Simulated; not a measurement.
# BIr3Br, PBEsol: a self-consistent calculation at fixed positions

Program: an electronic-structure code (development build), plane waves with its own PAW datasets. The cell is a known structure type with other elements put in, at an estimated volume. It was generated, and needn't be a real material.

## Input

Lengths are in Å, energies in eV and positions fractional. Keys for the starting density, mixing and convergence are left out.

```yaml
crystal:
  lattice:
    - [4.381274, 0.0, 0.0]
    - [0.0, 4.381274, 0.0]
    - [0.0, 0.0, 4.381274]
  atoms:
    - { symbol: B, position: [0.5, 0.5, 0.5] }
    - { symbol: Ir, position: [0.0, 0.5, 0.5] }
    - { symbol: Ir, position: [0.5, 0.0, 0.5] }
    - { symbol: Ir, position: [0.5, 0.5, 0.0] }
    - { symbol: Br, position: [0.0, 0.0, 0.0] }
kpoints:
  mp_grid: { grid: [4, 4, 4], shift: [0.0, 0.0, 0.0] }
magnetization:
  spin_polarized: false
scf:
  occupations: { method: gaussian, width: 0.1175 }
  lower_state_search: "off"
hamiltonian:
  pseudopotentials: { kind: paw }
  xc: pbesol
basis:
  ecutwfc: 420
```

## Result

- Free energy: -38280.9390 eV per cell, -7656.1878 eV per atom (its zero depends on the PAW datasets)
- Energy extrapolated to zero smearing: -38280.9082 eV per cell
- Valence electrons: 61
- k-points at the start of the run: 10
- Spin: not polarised

Electrons near each atom are the smooth valence density's integral over a sphere (radii in Å: B 1.15, Ir 1.40, Br 1.40). The spheres may overlap, only waves up to 11 Å⁻¹ are summed, and the values aren't ionic charges.

| Atom | Electrons |
|---|---|
| B 1 | 3.27 |
| Ir 2 | 15.73 |
| Ir 3 | 15.73 |
| Ir 4 | 15.73 |
| Br 5 | 5.84 |

Long-wave Fourier components of the smooth valence density, as its integral over the cell times exp(-iG·r), in electrons:

| h k l | d, Å | Re | Im |
|---|---|---|---|
| 0 0 1 | 4.381 | -10.6 | 0.00 |
| 0 1 0 | 4.381 | -10.6 | 0.00 |
| 1 0 0 | 4.381 | -10.6 | 0.00 |
| 0 1 1 | 3.098 | -5.90 | 0.00 |
| 0 1 -1 | 3.098 | -5.90 | 0.00 |
| 1 0 1 | 3.098 | -5.90 | 0.00 |
| 1 0 -1 | 3.098 | -5.90 | 0.00 |
| 1 1 0 | 3.098 | -5.90 | 0.00 |
| 1 -1 0 | 3.098 | -5.90 | 0.00 |
| 1 1 1 | 2.530 | 25.3 | 0.00 |
| 1 1 -1 | 2.530 | 25.3 | 0.00 |
| 1 -1 1 | 2.530 | 25.3 | 0.00 |
| 1 -1 -1 | 2.530 | 25.3 | 0.00 |
| 0 0 2 | 2.191 | 21.7 | 0.00 |

This state isn't known to be the ground state.
